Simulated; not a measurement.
# PBO4, a composed functional: a self-consistent calculation at fixed positions

Program: an electronic-structure code (development build), plane waves with its own PAW datasets. The cell matches entry 1010299 of the Crystallography Open Database, at 1.043 times its volume per atom.

## Input

Lengths are in Å, energies in eV and positions fractional. Keys for the starting density, mixing and convergence are left out.

```yaml
crystal:
  lattice:
    - [0.0, 4.393366, 0.0]
    - [4.393366, 0.0, 0.0]
    - [2.196683, 2.196683, -3.36703]
  atoms:
    - { symbol: P, position: [0.0, 0.0, 0.0] }
    - { symbol: B, position: [0.75, 0.25, 0.5] }
    - { symbol: O, position: [0.391, 0.269, 0.738] }
    - { symbol: O, position: [0.731, 0.129, 0.262] }
    - { symbol: O, position: [0.871, 0.993, 0.738] }
    - { symbol: O, position: [0.007, 0.609, 0.262] }
kpoints:
  mp_grid: { grid: [5, 5, 5], shift: [0.0, 0.0, 0.0] }
magnetization:
  spin_polarized: false
scf:
  occupations: { method: methfessel_paxton, width: 0.0333 }
  lower_state_search: "off"
hamiltonian:
  pseudopotentials: { kind: paw }
  xc: { exchange: { rpw86: 0.51, pbe: 0.49 }, correlation: lda }
basis:
  ecutwfc: 420
```

## Result

- Free energy: -3255.4689 eV per cell, -542.5782 eV per atom (its zero depends on the PAW datasets)
- Energy extrapolated to zero smearing: -3255.4689 eV per cell
- Valence electrons: 32
- k-points at the start of the run: 21
- Spin: not polarised

Electrons near each atom are the smooth valence density's integral over a sphere (radii in Å: P 1.39, B 1.15, O 0.95). The spheres may overlap, only waves up to 11 Å⁻¹ are summed, and the values aren't ionic charges.

| Atom | Electrons |
|---|---|
| P 1 | 9.09 |
| B 2 | 5.11 |
| O 3 | 6.04 |
| O 4 | 6.04 |
| O 5 | 6.04 |
| O 6 | 6.04 |

Long-wave Fourier components of the smooth valence density, as its integral over the cell times exp(-iG·r), in electrons:

| h k l | d, Å | Re | Im |
|---|---|---|---|
| 0 1 0 | 3.679 | 6.04 | -6.62 |
| 0 1 1 | 3.679 | 6.04 | 6.62 |
| 1 0 0 | 3.679 | 6.04 | 6.62 |
| 1 0 1 | 3.679 | 6.04 | -6.62 |
| 0 0 1 | 3.367 | -0.89 | 0.00 |
| 1 1 1 | 3.107 | -0.31 | 0.00 |
| 1 -1 0 | 3.107 | -0.31 | 0.00 |
| 1 1 0 | 2.283 | 1.35 | 11.1 |
| 1 1 2 | 2.283 | 1.35 | -11.1 |
| 1 -1 1 | 2.283 | 1.35 | 11.1 |
| 1 -1 -1 | 2.283 | 1.35 | -11.1 |
| 0 2 1 | 2.197 | -6.80 | 0.00 |
| 2 0 1 | 2.197 | -6.80 | 0.00 |
| 0 1 2 | 1.999 | -2.53 | 2.34 |

This state isn't known to be the ground state.
